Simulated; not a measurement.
# Si4Gd4Co2, PBE +U: a self-consistent calculation at fixed positions

Program: an electronic-structure code (development build), plane waves with its own PAW datasets. The cell is strained, with displaced atoms. It was generated, and needn't be a real material.

## Input

Lengths are in Å, energies in eV and positions fractional. Keys for the starting density, mixing and convergence are left out.

```yaml
crystal:
  lattice:
    - [-0.017628, 4.219163, -0.013258]
    - [5.451394, -2.131947, 0.022679]
    - [-0.426932, 2.139238, -9.022341]
  atoms:
    - { symbol: Si, position: [0.345225, 0.273663, 0.593653], spin: 0.0 }
    - { symbol: Si, position: [0.63546, 0.753517, 0.430057], spin: 0.0 }
    - { symbol: Gd, position: [0.228108, 0.280212, 0.908982], spin: 7.0 }
    - { symbol: Gd, position: [0.888838, 0.718145, 0.115705], spin: 7.0 }
    - { symbol: Gd, position: [0.013486, 0.725854, 0.701412], spin: 7.0 }
    - { symbol: Gd, position: [0.04654, 0.375638, 0.337902], spin: 7.0 }
    - { symbol: Co, position: [0.125462, 0.894338, 0.391799], spin: 3.0 }
    - { symbol: Co, position: [0.705922, 0.102404, 0.631921], spin: 3.0 }
    - { symbol: Si, position: [0.539009, 0.899251, 0.8652], spin: 0.0 }
    - { symbol: Si, position: [0.601623, 0.200647, 0.141038], spin: 0.0 }
kpoints:
  mp_grid: { grid: [5, 4, 2], shift: [0.0, 0.0, 0.0] }
magnetization:
  spin_polarized: true
scf:
  occupations: { method: fermi_dirac }
  lower_state_search: full
hamiltonian:
  pseudopotentials: { kind: paw }
  xc: pbe
  hubbard:
    projectors: all-electron-ortho-atomic
    sites: [{ species: Co, l: d, u_eff: 1.24 }]
basis:
  ecutwfc: 420
```

## Result

- Free energy: -50126.9929 eV per cell, -5012.6993 eV per atom (its zero depends on the PAW datasets)
- Energy extrapolated to zero smearing: -50126.8807 eV per cell
- Valence electrons: 122
- k-points at the start of the run: 22
- Spin: collinear
- Total spin moment of the cell: about 28.1 μB

Electrons near each atom are the smooth valence density's integral over a sphere (radii in Å: Si 1.40, Gd 1.40, Co 1.39). The spheres may overlap, only waves up to 11 Å⁻¹ are summed, and the values aren't ionic charges. The spin moments are the program's own, from other spheres that don't overlap.

| Atom | Electrons | Spin moment, μB |
|---|---|---|
| Si 1 | 3.39 | -0.01 |
| Si 2 | 4.05 | 0.00 |
| Gd 3 | 15.78 | 7.06 |
| Gd 4 | 15.74 | 7.05 |
| Gd 5 | 15.81 | 6.93 |
| Gd 6 | 15.79 | 6.96 |
| Co 7 | 16.97 | -0.40 |
| Co 8 | 16.81 | -0.73 |
| Si 9 | 3.42 | -0.03 |
| Si 10 | 3.29 | -0.04 |

Long-wave Fourier components of the smooth valence density, as its integral over the cell times exp(-iG·r), in electrons:

| h k l | d, Å | Re | Im |
|---|---|---|---|
| 0 0 1 | 9.014 | -12.7 | 1.79 |
| 0 1 0 | 5.436 | 8.83 | 3.42 |
| 0 1 -1 | 4.760 | -20.4 | -11.3 |
| 0 1 1 | 4.557 | -6.73 | 6.72 |
| 0 0 2 | 4.507 | -6.77 | 2.69 |
| 1 -1 1 | 3.872 | 15.7 | -6.03 |
| 1 0 0 | 3.843 | 36.3 | -3.97 |
| 1 -1 0 | 3.834 | -0.24 | -12.8 |
| 1 0 1 | 3.824 | -11.0 | -15.7 |
| 0 1 -2 | 3.557 | -9.51 | -0.82 |
| 0 1 2 | 3.389 | 18.9 | -11.3 |
| 1 -1 2 | 3.334 | 1.68 | 15.0 |
| 1 0 -1 | 3.303 | -1.59 | 9.69 |
| 1 0 2 | 3.267 | 29.5 | 4.05 |

This state isn't known to be the ground state.
